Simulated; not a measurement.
# Se4Nb2Na2, BLYP: a self-consistent calculation at fixed positions

Program: an electronic-structure code (development build), plane waves with its own PAW datasets. The cell is strained, with displaced atoms. It was generated, and needn't be a real material.

## Input

Lengths are in Å, energies in eV and positions fractional. Keys for the starting density, mixing and convergence are left out.

```yaml
crystal:
  lattice:
    - [1.744467, 3.019982, 0.017026]
    - [-1.853189, 3.082752, -0.020381]
    - [0.165362, -0.008561, 15.55428]
  atoms:
    - { symbol: Se, position: [0.322557, 0.345183, 0.14328] }
    - { symbol: Se, position: [0.658667, 0.655571, 0.641488] }
    - { symbol: Se, position: [0.365852, 0.328983, 0.361605] }
    - { symbol: Se, position: [0.65933, 0.661135, 0.85803] }
    - { symbol: Nb, position: [0.992761, 0.983165, 0.253219], spin: 1, spin_axis: [-0.92846, 0.08957, 0.36048] }
    - { symbol: Nb, position: [0.980935, 0.993679, 0.747304], spin: 1, spin_axis: [-0.47379, -0.78748, -0.3942] }
    - { symbol: Na, position: [0.028605, 0.987601, 0.996222] }
    - { symbol: Na, position: [0.013226, 0.000326, 0.499917] }
kpoints:
  mp_grid: { grid: [6, 6, 2], shift: [0.0, 0.0, 0.5] }
magnetization:
  noncollinear: true
  spin_orbit: false
scf:
  occupations: { method: gaussian, width: 0.0126 }
hamiltonian:
  pseudopotentials: { kind: paw }
  xc: blyp
basis:
  ecutwfc: 420
```

## Result

- Free energy: -34037.4990 eV per cell, -4254.6874 eV per atom (its zero depends on the PAW datasets)
- Energy extrapolated to zero smearing: -34037.4990 eV per cell
- Valence electrons: 108
- k-points at the start of the run: 36
- Spin: spinor wavefunctions, with every site's spin moment under 0.01 μB

Electrons near each atom are the smooth valence density's integral over a sphere (radii in Å: Se 1.40, Nb 1.40, Na 1.40). The spheres may overlap, only waves up to 11 Å⁻¹ are summed, and the values aren't ionic charges.

| Atom | Electrons |
|---|---|
| Se 1 | 15.18 |
| Se 2 | 15.24 |
| Se 3 | 15.22 |
| Se 4 | 15.20 |
| Nb 5 | 11.28 |
| Nb 6 | 11.30 |
| Na 7 | 8.28 |
| Na 8 | 8.28 |

Long-wave Fourier components of the smooth valence density, as its integral over the cell times exp(-iG·r), in electrons:

| h k l | d, Å | Re | Im |
|---|---|---|---|
| 0 0 1 | 15.552 | -0.88 | 0.32 |
| 0 0 2 | 7.776 | -18.7 | 0.65 |
| 0 0 3 | 5.184 | 0.44 | 0.13 |
| 0 0 4 | 3.888 | -14.7 | 1.89 |
| 0 1 0 | 3.146 | 3.78 | 1.23 |
| 0 0 5 | 3.110 | 0.44 | 0.55 |
| 0 1 -1 | 3.095 | 28.3 | 1.50 |
| 0 1 1 | 3.073 | -29.2 | 0.97 |
| 1 0 0 | 3.051 | 2.81 | -0.21 |
| 1 1 0 | 3.050 | 8.67 | 0.72 |
| 1 0 1 | 3.004 | -27.3 | -1.25 |
| 1 1 -1 | 2.993 | -32.1 | -0.97 |
| 1 1 1 | 2.993 | 29.2 | -0.52 |
| 1 0 -1 | 2.984 | 29.9 | -1.75 |

This state isn't known to be the ground state.
